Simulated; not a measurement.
# Se2CrCu, LDA: a self-consistent calculation at fixed positions

Program: an electronic-structure code (development build), plane waves with its own PAW datasets. The cell matches entry 1534299 of the Crystallography Open Database, at 1.046 times its volume per atom.

## Input

Lengths are in Å, energies in eV and positions fractional. Keys for the starting density, mixing and convergence are left out.

```yaml
crystal:
  lattice:
    - [1.86568664, 1.07715489, 6.55392978]
    - [-1.86568664, 1.07715489, 6.55392978]
    - [0.0, -2.15430978, 6.55392978]
  atoms:
    - { symbol: Se, position: [0.261, 0.261, 0.261] }
    - { symbol: Cr, position: [0.0, 0.0, 0.0], spin: 3, spin_axis: [1.0, 0.0, 0.0] }
    - { symbol: Cu, position: [0.144, 0.144, 0.144], spin: 1, spin_axis: [-0.5, 0.86602, 0.0] }
    - { symbol: Se, position: [0.739, 0.739, 0.739] }
kpoints:
  mp_grid: { grid: [6, 6, 6], shift: [0.0, 0.0, 0.0] }
magnetization:
  noncollinear: true
  spin_orbit: false
scf:
  occupations: { method: cold, width: 0.036 }
hamiltonian:
  pseudopotentials: { kind: paw }
  xc: lda
basis:
  ecutwfc: 420
```

## Result

- Free energy: -20645.9687 eV per cell, -5161.4922 eV per atom (its zero depends on the PAW datasets)
- Energy extrapolated to zero smearing: -20645.9687 eV per cell
- Valence electrons: 65
- k-points at the start of the run: 32
- Spin: spinor wavefunctions
- Total spin moment of the cell: about (3.0, 0.0, 0.0) μB

Electrons near each atom are the smooth valence density's integral over a sphere (radii in Å: Se 1.40, Cr 1.40, Cu 1.40). The spheres may overlap, only waves up to 11 Å⁻¹ are summed, and the values aren't ionic charges. The spin moments are the program's own, under a smooth weight round each atom that overlaps its neighbours', so an atom can show some of a neighbour's spin and they needn't add up to the total.

| Atom | Electrons | Spin moment (x, y, z), μB |
|---|---|---|
| Se 1 | 15.12 | -0.05, 0.00, 0.00 |
| Cr 2 | 13.22 | 2.69, 0.01, 0.00 |
| Cu 3 | 18.51 | -0.01, 0.00, 0.00 |
| Se 4 | 15.16 | 0.01, 0.00, 0.00 |

Long-wave Fourier components of the smooth valence density, as its integral over the cell times exp(-iG·r), in electrons:

| h k l | d, Å | Re | Im |
|---|---|---|---|
| 1 1 1 | 6.554 | 2.43 | -7.33 |
| 2 2 2 | 3.277 | -1.22 | 11.4 |
| 0 0 1 | 3.189 | 17.4 | -11.7 |
| 1 0 0 | 3.189 | 17.4 | -11.7 |
| 0 1 0 | 3.189 | 17.4 | -11.7 |
| 1 0 1 | 3.070 | -15.9 | -14.3 |
| 1 1 0 | 3.070 | -15.9 | -14.3 |
| 0 1 1 | 3.070 | -15.9 | -14.3 |
| 1 1 2 | 2.700 | 15.8 | 6.35 |
| 2 1 1 | 2.700 | 15.8 | 6.35 |
| 1 2 1 | 2.700 | 15.8 | 6.35 |
| 2 1 2 | 2.497 | -0.79 | 13.0 |
| 1 2 2 | 2.497 | -0.79 | 13.0 |
| 2 2 1 | 2.497 | -0.79 | 13.0 |

This state isn't known to be the ground state.
